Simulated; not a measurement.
# Ca2Ti2O6, PBE +U: a self-consistent calculation at fixed positions

Program: an electronic-structure code (development build), plane waves with its own PAW datasets. The cell matches entry 1567490 of the Crystallography Open Database, at 0.988 times its volume per atom.

## Input

Lengths are in Å, energies in eV and positions fractional. Keys for the starting density, mixing and convergence are left out.

```yaml
crystal:
  lattice:
    - [3.88160033, 0.0, 3.88160033]
    - [0.0, 3.88160033, 0.0]
    - [3.88160033, 0.0, -3.88160033]
  atoms:
    - { symbol: Ca, position: [0.0, 0.0, 0.0] }
    - { symbol: Ca, position: [0.5, 0.0, 0.5] }
    - { symbol: Ti, position: [0.0, 0.5, 0.5] }
    - { symbol: Ti, position: [0.5, 0.5, 0.0] }
    - { symbol: O, position: [0.25, 0.5, 0.75] }
    - { symbol: O, position: [0.75, 0.5, 0.25] }
    - { symbol: O, position: [0.0, 0.0, 0.5] }
    - { symbol: O, position: [0.5, 0.0, 0.0] }
    - { symbol: O, position: [0.25, 0.5, 0.25] }
    - { symbol: O, position: [0.75, 0.5, 0.75] }
kpoints:
  mp_grid: { grid: [4, 5, 4], shift: [0.0, 0.5, 0.0] }
magnetization:
  spin_polarized: true
scf:
  occupations: { method: fermi_dirac }
hamiltonian:
  pseudopotentials: { kind: paw }
  xc: pbe
  hubbard:
    projectors: all-electron-ortho-atomic
    sites: [{ species: Ti, l: d, u_eff: 5.71 }]
basis:
  ecutwfc: 420
```

## Result

- Free energy: -12043.8283 eV per cell, -1204.3828 eV per atom (its zero depends on the PAW datasets)
- Energy extrapolated to zero smearing: -12043.8283 eV per cell
- Valence electrons: 80
- k-points at the start of the run: 18
- Spin: collinear, with every site's spin moment under 0.01 μB

Electrons near each atom are the smooth valence density's integral over a sphere (radii in Å: Ca 1.40, Ti 1.40, O 0.95). The spheres may overlap, only waves up to 11 Å⁻¹ are summed, and the values aren't ionic charges.

| Atom | Electrons |
|---|---|
| Ca 1 | 8.34 |
| Ca 2 | 8.34 |
| Ti 3 | 12.02 |
| Ti 4 | 12.02 |
| O 5 | 5.77 |
| O 6 | 5.77 |
| O 7 | 5.77 |
| O 8 | 5.77 |
| O 9 | 5.77 |
| O 10 | 5.77 |

Long-wave Fourier components of the smooth valence density, as its integral over the cell times exp(-iG·r), in electrons:

| h k l | d, Å | Re | Im |
|---|---|---|---|
| 1 0 -1 | 3.882 | -13.7 | 0.00 |
| 0 1 0 | 3.882 | -13.7 | 0.00 |
| 1 0 1 | 3.882 | -13.7 | 0.00 |
| 0 0 2 | 2.745 | 14.9 | 0.00 |
| 1 1 1 | 2.745 | 14.9 | 0.00 |
| 1 1 -1 | 2.745 | 14.9 | 0.00 |
| 1 -1 1 | 2.745 | 14.9 | 0.00 |
| 1 -1 -1 | 2.745 | 14.9 | 0.00 |
| 2 0 0 | 2.745 | 14.9 | 0.00 |
| 0 1 2 | 2.241 | 18.7 | 0.00 |
| 0 1 -2 | 2.241 | 18.7 | 0.00 |
| 2 1 0 | 2.241 | 18.7 | 0.00 |
| 2 -1 0 | 2.241 | 18.7 | 0.00 |
| 2 0 -2 | 1.941 | 33.5 | 0.00 |

This state isn't known to be the ground state.
